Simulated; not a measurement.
# Gd4Si4, PBEsol: a self-consistent calculation at fixed positions

Program: an electronic-structure code (development build), plane waves with its own PAW datasets. The cell is disordered. It was generated, and needn't be a real material.

## Input

Lengths are in Å, energies in eV and positions fractional. Keys for the starting density, mixing and convergence are left out.

```yaml
crystal:
  lattice:
    - [6.140527, 0.602466, 0.132717]
    - [-0.367608, 5.090541, 0.25434]
    - [-0.190084, 0.927491, 6.372827]
  atoms:
    - { symbol: Gd, position: [0.479366, 0.359506, 0.540773] }
    - { symbol: Gd, position: [0.332441, 0.787457, 0.859516] }
    - { symbol: Gd, position: [0.162834, 0.897666, 0.343997] }
    - { symbol: Gd, position: [0.64538, 0.193347, 0.081436] }
    - { symbol: Si, position: [0.932506, 0.460077, 0.587558] }
    - { symbol: Si, position: [0.075267, 0.443104, 0.160874] }
    - { symbol: Si, position: [0.685833, 0.863136, 0.499273] }
    - { symbol: Si, position: [0.813384, 0.719308, 0.955644] }
kpoints:
  mp_grid: { grid: [3, 4, 3], shift: [0.0, 0.5, 0.0] }
magnetization:
  spin_polarized: false
scf:
  occupations: { method: fermi_dirac, width: 0.0155 }
  lower_state_search: "off"
hamiltonian:
  pseudopotentials: { kind: paw }
  xc: pbesol
basis:
  ecutwfc: 420
```

## Result

- Free energy: -39369.3609 eV per cell, -4921.1701 eV per atom (its zero depends on the PAW datasets)
- Energy extrapolated to zero smearing: -39369.2865 eV per cell
- Valence electrons: 88
- k-points at the start of the run: 18
- Spin: not polarised

Electrons near each atom are the smooth valence density's integral over a sphere (radii in Å: Gd 1.40, Si 1.40). The spheres may overlap, only waves up to 11 Å⁻¹ are summed, and the values aren't ionic charges.

| Atom | Electrons |
|---|---|
| Gd 1 | 15.97 |
| Gd 2 | 15.92 |
| Gd 3 | 15.96 |
| Gd 4 | 15.93 |
| Si 5 | 3.07 |
| Si 6 | 3.32 |
| Si 7 | 3.23 |
| Si 8 | 3.22 |

Long-wave Fourier components of the smooth valence density, as its integral over the cell times exp(-iG·r), in electrons:

| h k l | d, Å | Re | Im |
|---|---|---|---|
| 0 0 1 | 6.319 | -1.36 | -4.79 |
| 1 0 0 | 6.169 | -19.0 | -10.9 |
| 0 1 0 | 5.011 | 7.01 | 0.99 |
| 1 0 1 | 4.416 | 1.94 | -2.23 |
| 1 0 -1 | 4.413 | -4.55 | 19.5 |
| 0 1 1 | 4.361 | -0.69 | -7.20 |
| 1 1 0 | 3.940 | 27.6 | 8.20 |
| 1 -1 0 | 3.841 | -16.9 | -19.4 |
| 1 1 1 | 3.601 | 4.66 | -6.68 |
| 0 1 -1 | 3.600 | 13.5 | 12.4 |
| 1 -1 -1 | 3.523 | -12.8 | 11.8 |
| 0 0 2 | 3.160 | 11.4 | 4.56 |
| 1 1 -1 | 3.134 | -6.08 | 0.49 |
| 1 -1 1 | 3.085 | -31.4 | 11.5 |

This state isn't known to be the ground state.
